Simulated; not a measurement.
# Al2N6Ta8, a composed functional: a self-consistent calculation at fixed positions

Program: an electronic-structure code (development build), plane waves with its own PAW datasets. The cell is a known structure type with other elements put in, at an estimated volume. It was generated, and needn't be a real material.

## Input

Lengths are in Å, energies in eV and positions fractional. Keys for the starting density, mixing and convergence are left out.

```yaml
crystal:
  lattice:
    - [1.528639, 2.647678, 0.0]
    - [-1.528639, 2.647678, 0.0]
    - [0.0, 0.0, 23.914429]
  atoms:
    - { symbol: Al, position: [0.3333, 0.3334, 0.25] }
    - { symbol: Al, position: [0.6666, 0.6667, 0.75] }
    - { symbol: "N", position: [0.0, 0.0, 0.0] }
    - { symbol: "N", position: [0.0, 0.0, 0.5] }
    - { symbol: Ta, position: [0.0, 0.0, 0.1547] }
    - { symbol: Ta, position: [0.0, 0.0, 0.6547] }
    - { symbol: Ta, position: [0.0, 0.0, 0.3453] }
    - { symbol: Ta, position: [0.0, 0.0, 0.8453] }
    - { symbol: Ta, position: [0.3333, 0.3334, 0.0542] }
    - { symbol: Ta, position: [0.6666, 0.6667, 0.5542] }
    - { symbol: Ta, position: [0.3333, 0.3334, 0.4458] }
    - { symbol: Ta, position: [0.6667, 0.6667, 0.9458] }
    - { symbol: "N", position: [0.6667, 0.6666, 0.10496] }
    - { symbol: "N", position: [0.3334, 0.3333, 0.60496] }
    - { symbol: "N", position: [0.6667, 0.6666, 0.39504] }
    - { symbol: "N", position: [0.3333, 0.3333, 0.89504] }
kpoints:
  mp_grid: { grid: [7, 7, 1], shift: [0.0, 0.0, 0.0] }
magnetization:
  spin_polarized: false
scf:
  occupations: { method: gaussian, width: 0.0215 }
  lower_state_search: "off"
hamiltonian:
  pseudopotentials: { kind: paw }
  xc: { exchange: r2scan, correlation: pbe }
basis:
  ecutwfc: 500
```

## Result

- Free energy: -82941.2909 eV per cell, -5183.8307 eV per atom (its zero depends on the PAW datasets)
- Energy extrapolated to zero smearing: -82941.2887 eV per cell
- Valence electrons: 140
- k-points at the start of the run: 25
- Spin: not polarised

Electrons near each atom are the smooth valence density's integral over a sphere (radii in Å: Al 1.40, N 1.02, Ta 1.40). The spheres may overlap, only waves up to 11 Å⁻¹ are summed, and the values aren't ionic charges.

| Atom | Electrons |
|---|---|
| Al 1 | 2.16 |
| Al 2 | 2.16 |
| N 3 | 5.22 |
| N 4 | 5.22 |
| Ta 5 | 11.55 |
| Ta 6 | 11.55 |
| Ta 7 | 11.55 |
| Ta 8 | 11.55 |
| Ta 9 | 11.78 |
| Ta 10 | 11.78 |
| Ta 11 | 11.78 |
| Ta 12 | 11.78 |
| N 13 | 5.31 |
| N 14 | 5.31 |
| N 15 | 5.31 |
| N 16 | 5.31 |

Long-wave Fourier components of the smooth valence density, as its integral over the cell times exp(-iG·r), in electrons:

| h k l | d, Å | Re | Im |
|---|---|---|---|
| 0 0 2 | 11.957 | 29.4 | 0.00 |
| 0 0 4 | 5.979 | -25.3 | 0.00 |
| 0 0 6 | 3.986 | 10.2 | 0.00 |
| 0 0 8 | 2.989 | -7.16 | 0.00 |
| 0 1 0 | 2.648 | 10.8 | 0.00 |
| 1 0 0 | 2.648 | 10.9 | 0.00 |
| 1 1 0 | 2.648 | 10.9 | 0.00 |
| 0 1 1 | 2.632 | -0.49 | 0.00 |
| 0 1 -1 | 2.632 | 0.49 | 0.00 |
| 1 0 1 | 2.632 | -0.48 | 0.00 |
| 1 0 -1 | 2.632 | 0.49 | 0.00 |
| 1 1 1 | 2.632 | 0.48 | 0.00 |
| 1 1 -1 | 2.632 | -0.49 | 0.00 |
| 0 1 2 | 2.585 | -11.5 | 0.00 |

This state isn't known to be the ground state.
